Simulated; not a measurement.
# Ta8Ni23, r2SCAN: a self-consistent calculation at fixed positions

Program: an electronic-structure code (development build), plane waves with its own PAW datasets. The cell is a crystal's, with a point defect. It was generated, and needn't be a real material.

## Input

Lengths are in Å, energies in eV and positions fractional. Keys for the starting density, mixing and convergence are left out.

```yaml
crystal:
  lattice:
    - [5.043897, 0.00628, 0.012122]
    - [0.021185, 8.442771, 4.53289]
    - [0.021486, -0.040591, 9.141934]
  atoms:
    - { symbol: Ta, position: [0.014666, 0.994097, 0.327819] }
    - { symbol: Ta, position: [0.999156, 0.995488, 0.842239] }
    - { symbol: Ta, position: [0.014217, 0.510193, 0.081421] }
    - { symbol: Ta, position: [0.976397, 0.494873, 0.567307] }
    - { symbol: Ta, position: [0.486441, 0.252125, 0.036357] }
    - { symbol: Ta, position: [0.461232, 0.254011, 0.541371] }
    - { symbol: Ta, position: [0.486652, 0.750718, 0.289612] }
    - { symbol: Ta, position: [0.51459, 0.741143, 0.801286] }
    - { symbol: Ni, position: [0.303419, 0.998709, 0.10242] }
    - { symbol: Ni, position: [0.234464, 0.01418, 0.575581] }
    - { symbol: Ni, position: [0.259969, 0.495236, 0.327228] }
    - { symbol: Ni, position: [0.256572, 0.491329, 0.824976] }
    - { symbol: Ni, position: [0.741056, 0.997017, 0.080556] }
    - { symbol: Ni, position: [0.778962, 0.490356, 0.327274] }
    - { symbol: Ni, position: [0.762202, 0.492421, 0.828972] }
    - { symbol: Ni, position: [0.729167, 0.259327, 0.27701] }
    - { symbol: Ni, position: [0.741175, 0.25492, 0.788297] }
    - { symbol: Ni, position: [0.751935, 0.751372, 0.031056] }
    - { symbol: Ni, position: [0.716627, 0.749792, 0.544078] }
    - { symbol: Ni, position: [0.263316, 0.238061, 0.297811] }
    - { symbol: Ni, position: [0.249787, 0.251858, 0.783404] }
    - { symbol: Ni, position: [0.276804, 0.755987, 0.044081] }
    - { symbol: Ni, position: [0.242125, 0.755103, 0.537566] }
    - { symbol: Ni, position: [0.016756, 0.254871, 0.042302] }
    - { symbol: Ni, position: [0.984206, 0.258319, 0.52954] }
    - { symbol: Ni, position: [0.98222, 0.7431, 0.278887] }
    - { symbol: Ni, position: [0.994125, 0.748985, 0.795427] }
    - { symbol: Ni, position: [0.48185, 0.982879, 0.338413] }
    - { symbol: Ni, position: [0.53451, 0.002473, 0.829213] }
    - { symbol: Ni, position: [0.495533, 0.49285, 0.074738] }
    - { symbol: Ni, position: [0.514273, 0.506338, 0.577358] }
kpoints:
  mp_grid: { grid: [4, 2, 3], shift: [0.0, 0.0, 0.5] }
magnetization:
  spin_polarized: false
scf:
  occupations: { method: fermi_dirac }
  lower_state_search: "off"
hamiltonian:
  pseudopotentials: { kind: paw }
  xc: r2scan
basis:
  ecutwfc: 500
```

## Result

- Free energy: -214001.7406 eV per cell, -6903.2820 eV per atom (its zero depends on the PAW datasets)
- Energy extrapolated to zero smearing: -214001.4446 eV per cell
- Valence electrons: 518
- k-points at the start of the run: 14
- Spin: not polarised

Electrons near each atom are the smooth valence density's integral over a sphere (radii in Å: Ta 1.40, Ni 1.38). The spheres may overlap, only waves up to 11 Å⁻¹ are summed, and the values aren't ionic charges.

| Atom | Electrons |
|---|---|
| Ta 1 | 11.36 |
| Ta 2 | 11.33 |
| Ta 3 | 11.44 |
| Ta 4 | 11.45 |
| Ta 5 | 11.57 |
| Ta 6 | 11.45 |
| Ta 7 | 11.54 |
| Ta 8 | 11.36 |
| Ni 9 | 18.35 |
| Ni 10 | 17.92 |
| Ni 11 | 18.20 |
| Ni 12 | 18.02 |
| Ni 13 | 18.14 |
| Ni 14 | 18.19 |
| Ni 15 | 18.08 |
| Ni 16 | 17.97 |
| Ni 17 | 18.08 |
| Ni 18 | 18.24 |
| Ni 19 | 18.01 |
| Ni 20 | 18.14 |
| Ni 21 | 18.11 |
| Ni 22 | 18.14 |
| Ni 23 | 18.03 |
| Ni 24 | 18.07 |
| Ni 25 | 18.13 |
| Ni 26 | 18.06 |
| Ni 27 | 18.03 |
| Ni 28 | 18.24 |
| Ni 29 | 18.06 |
| Ni 30 | 18.18 |
| Ni 31 | 18.17 |

Long-wave Fourier components of the smooth valence density, as its integral over the cell times exp(-iG·r), in electrons:

| h k l | d, Å | Re | Im |
|---|---|---|---|
| 0 1 0 | 8.463 | -19.8 | -1.71 |
| 0 0 1 | 8.074 | 15.4 | -12.3 |
| 0 1 1 | 8.013 | 16.4 | -7.87 |
| 1 0 0 | 5.044 | -11.1 | -14.2 |
| 0 1 -1 | 4.820 | 11.4 | 13.5 |
| 0 2 1 | 4.782 | 14.0 | -7.56 |
| 0 1 2 | 4.571 | 15.8 | 14.1 |
| 1 1 0 | 4.338 | -14.1 | -20.2 |
| 1 -1 0 | 4.328 | -1.22 | -16.8 |
| 1 0 1 | 4.284 | -7.87 | 19.8 |
| 1 1 1 | 4.279 | -1.89 | 29.5 |
| 1 0 -1 | 4.272 | -1.55 | 15.0 |
| 1 -1 -1 | 4.258 | -3.46 | 7.80 |
| 0 2 0 | 4.231 | -16.1 | 11.7 |

This state isn't known to be the ground state.
